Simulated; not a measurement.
# Ru4Ge4Lu3, a composed functional: a self-consistent calculation at fixed positions

Program: an electronic-structure code (development build), plane waves with its own PAW datasets. The cell is a crystal's, with a point defect. It was generated, and needn't be a real material.

## Input

Lengths are in Å, energies in eV and positions fractional. Keys for the starting density, mixing and convergence are left out.

```yaml
crystal:
  lattice:
    - [6.802843, -0.02107, 0.016821]
    - [-0.01306, 4.218618, 0.004761]
    - [0.017884, 0.008167, 7.200287]
  atoms:
    - { symbol: Ru, position: [0.161883, 0.274997, 0.552569] }
    - { symbol: Ru, position: [0.327707, 0.777972, 0.061623] }
    - { symbol: Ru, position: [0.652527, 0.255246, 0.932043] }
    - { symbol: Ru, position: [0.841244, 0.735016, 0.428156] }
    - { symbol: Ge, position: [0.788815, 0.236919, 0.616217] }
    - { symbol: Ge, position: [0.676162, 0.773327, 0.117312] }
    - { symbol: Ge, position: [0.301619, 0.262492, 0.881569] }
    - { symbol: Ge, position: [0.211728, 0.753951, 0.401946] }
    - { symbol: Lu, position: [0.505145, 0.250709, 0.305331] }
    - { symbol: Lu, position: [0.998066, 0.753155, 0.81067] }
    - { symbol: Lu, position: [0.510056, 0.733883, 0.701895] }
kpoints:
  mp_grid: { grid: [3, 4, 3], shift: [0.5, 0.5, 0.0] }
magnetization:
  spin_polarized: false
scf:
  occupations: { method: fermi_dirac }
  lower_state_search: "off"
hamiltonian:
  pseudopotentials: { kind: paw }
  xc: { exchange: { slater: 0.14, pbe: 0.86 }, correlation: pbe }
basis:
  ecutwfc: 420
```

## Result

- Free energy: -84601.7619 eV per cell, -7691.0693 eV per atom (its zero depends on the PAW datasets)
- Energy extrapolated to zero smearing: -84601.6380 eV per cell
- Valence electrons: 195
- k-points at the start of the run: 18
- Spin: not polarised

Electrons near each atom are the smooth valence density's integral over a sphere (radii in Å: Ru 1.40, Ge 1.40, Lu 1.40). The spheres may overlap, only waves up to 11 Å⁻¹ are summed, and the values aren't ionic charges.

| Atom | Electrons |
|---|---|
| Ru 1 | 15.34 |
| Ru 2 | 15.38 |
| Ru 3 | 15.44 |
| Ru 4 | 15.20 |
| Ge 5 | 13.40 |
| Ge 6 | 13.43 |
| Ge 7 | 13.41 |
| Ge 8 | 13.40 |
| Lu 9 | 23.02 |
| Lu 10 | 22.92 |
| Lu 11 | 23.08 |

Long-wave Fourier components of the smooth valence density, as its integral over the cell times exp(-iG·r), in electrons:

| h k l | d, Å | Re | Im |
|---|---|---|---|
| 0 0 1 | 7.200 | -7.39 | 21.8 |
| 1 0 0 | 6.803 | -26.1 | 0.69 |
| 1 0 1 | 4.957 | -16.2 | 18.5 |
| 1 0 -1 | 4.933 | -14.5 | -19.4 |
| 0 1 0 | 4.218 | -1.09 | 19.8 |
| 0 1 1 | 3.643 | -4.08 | 3.89 |
| 0 1 -1 | 3.636 | 13.2 | 11.2 |
| 0 0 2 | 3.600 | -6.17 | 16.3 |
| 1 -1 0 | 3.595 | -0.46 | -17.8 |
| 1 1 0 | 3.575 | 0.47 | 20.2 |
| 2 0 0 | 3.401 | 3.24 | -6.07 |
| 1 -1 1 | 3.217 | -19.7 | -3.45 |
| 1 -1 -1 | 3.216 | 12.8 | -10.3 |
| 1 1 1 | 3.208 | 16.2 | 7.24 |

This state isn't known to be the ground state.
